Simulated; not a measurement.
# Y2C2I2, PBE: a self-consistent calculation at fixed positions

Program: an electronic-structure code (development build), plane waves with its own PAW datasets. The cell is disordered. It was generated, and needn't be a real material.

## Input

Lengths are in Å, energies in eV and positions fractional. Keys for the starting density, mixing and convergence are left out.

```yaml
crystal:
  lattice:
    - [5.296044, 0.444636, 0.665516]
    - [-0.220624, 5.030664, -0.223502]
    - [0.342183, -0.265404, 5.881519]
  atoms:
    - { symbol: "Y", position: [0.069599, 0.631039, 0.377994] }
    - { symbol: "Y", position: [0.735727, 0.42028, 0.908375] }
    - { symbol: C, position: [0.632239, 0.928454, 0.66795] }
    - { symbol: C, position: [0.927518, 0.1212, 0.232629] }
    - { symbol: I, position: [0.186482, 0.873313, 0.87634] }
    - { symbol: I, position: [0.456308, 0.112368, 0.340885] }
kpoints:
  mp_grid: { grid: [4, 4, 3], shift: [0.0, 0.0, 0.5] }
magnetization:
  spin_polarized: false
scf:
  occupations: { method: fermi_dirac }
  lower_state_search: "off"
hamiltonian:
  pseudopotentials: { kind: paw }
  xc: pbe
basis:
  ecutwfc: 420
```

## Result

- Free energy: -23218.6951 eV per cell, -3869.7825 eV per atom (its zero depends on the PAW datasets)
- Energy extrapolated to zero smearing: -23218.6102 eV per cell
- Valence electrons: 64
- k-points at the start of the run: 26
- Spin: not polarised

Electrons near each atom are the smooth valence density's integral over a sphere (radii in Å: Y 1.40, C 1.06, I 1.40). The spheres may overlap, only waves up to 11 Å⁻¹ are summed, and the values aren't ionic charges.

| Atom | Electrons |
|---|---|
| Y 1 | 8.74 |
| Y 2 | 8.69 |
| C 3 | 3.25 |
| C 4 | 3.32 |
| I 5 | 15.05 |
| I 6 | 15.05 |

Long-wave Fourier components of the smooth valence density, as its integral over the cell times exp(-iG·r), in electrons:

| h k l | d, Å | Re | Im |
|---|---|---|---|
| 0 0 1 | 5.775 | 2.07 | -3.77 |
| 1 0 0 | 5.264 | -0.52 | -7.94 |
| 0 1 0 | 5.013 | 13.2 | 2.01 |
| 1 0 1 | 4.298 | 4.92 | 4.98 |
| 0 1 -1 | 3.987 | 9.28 | 5.01 |
| 1 1 0 | 3.727 | 1.92 | 1.67 |
| 0 1 1 | 3.612 | -11.9 | 1.73 |
| 1 0 -1 | 3.580 | 6.85 | -3.80 |
| 1 -1 0 | 3.540 | -18.7 | -22.8 |
| 1 -1 1 | 3.316 | 3.49 | -2.98 |
| 1 1 1 | 3.212 | 28.6 | 0.20 |
| 1 1 -1 | 3.056 | 6.20 | -25.8 |
| 0 0 2 | 2.888 | -4.99 | 25.6 |
| 1 -1 -1 | 2.789 | 1.02 | -7.73 |

This state isn't known to be the ground state.
